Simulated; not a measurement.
# S4Tl2In2, PBE: a self-consistent calculation at fixed positions

Program: an electronic-structure code (development build), plane waves with its own PAW datasets. The cell matches entry 7222901 of the Crystallography Open Database, at 1.004 times its volume per atom.

## Input

Lengths are in Å, energies in eV and positions fractional. Keys for the starting density, mixing and convergence are left out.

```yaml
crystal:
  lattice:
    - [3.835014, 0.0, 0.0]
    - [-1.917507, 3.321222, 0.0]
    - [0.0, 0.0, 14.899481]
  atoms:
    - { symbol: S, position: [0.3333, 0.6667, 0.595] }
    - { symbol: S, position: [0.6666, 0.3333, 0.095] }
    - { symbol: S, position: [0.3333, 0.6667, 0.905] }
    - { symbol: S, position: [0.6667, 0.3334, 0.405] }
    - { symbol: Tl, position: [0.3333, 0.6667, 0.25] }
    - { symbol: Tl, position: [0.6666, 0.3333, 0.75] }
    - { symbol: In, position: [0.0, 0.0, 0.0] }
    - { symbol: In, position: [0.0, 0.0, 0.5] }
kpoints:
  mp_grid: { grid: [5, 5, 2], shift: [0.0, 0.0, 0.0] }
magnetization:
  spin_polarized: false
scf:
  occupations: { method: fermi_dirac }
  lower_state_search: "off"
hamiltonian:
  pseudopotentials: { kind: paw }
  xc: pbe
basis:
  ecutwfc: 420
```

## Result

- Free energy: -37696.3460 eV per cell, -4712.0432 eV per atom (its zero depends on the PAW datasets)
- Energy extrapolated to zero smearing: -37696.3451 eV per cell
- Valence electrons: 76
- k-points at the start of the run: 26
- Spin: not polarised

Electrons near each atom are the smooth valence density's integral over a sphere (radii in Å: S 1.32, Tl 1.40, In 1.40). The spheres may overlap, only waves up to 11 Å⁻¹ are summed, and the values aren't ionic charges.

| Atom | Electrons |
|---|---|
| S 1 | 5.32 |
| S 2 | 5.32 |
| S 3 | 5.32 |
| S 4 | 5.32 |
| Tl 5 | 11.16 |
| Tl 6 | 11.16 |
| In 7 | 11.42 |
| In 8 | 11.42 |

Long-wave Fourier components of the smooth valence density, as the integral over the cell of the density times exp(-iG·r), in electrons:

| h k l | d, Å | Re | Im |
|---|---|---|---|
| 0 0 2 | 7.450 | 8.12 | 0.00 |
| 0 0 4 | 3.725 | 23.9 | 0.00 |
| 0 1 0 | 3.321 | 2.37 | 0.00 |
| 1 0 0 | 3.321 | 2.37 | 0.00 |
| 1 -1 0 | 3.321 | 2.37 | 0.00 |
| 0 1 1 | 3.242 | 7.07 | 0.00 |
| 0 1 -1 | 3.242 | -7.07 | 0.00 |
| 1 0 1 | 3.242 | -7.07 | 0.00 |
| 1 0 -1 | 3.242 | 7.06 | 0.00 |
| 1 -1 1 | 3.242 | 7.06 | 0.00 |
| 1 -1 -1 | 3.242 | -7.06 | 0.00 |
| 0 1 2 | 3.033 | 20.2 | 0.00 |
| 0 1 -2 | 3.033 | 20.2 | 0.00 |
| 1 0 2 | 3.033 | 20.2 | 0.00 |

This state isn't known to be the ground state.
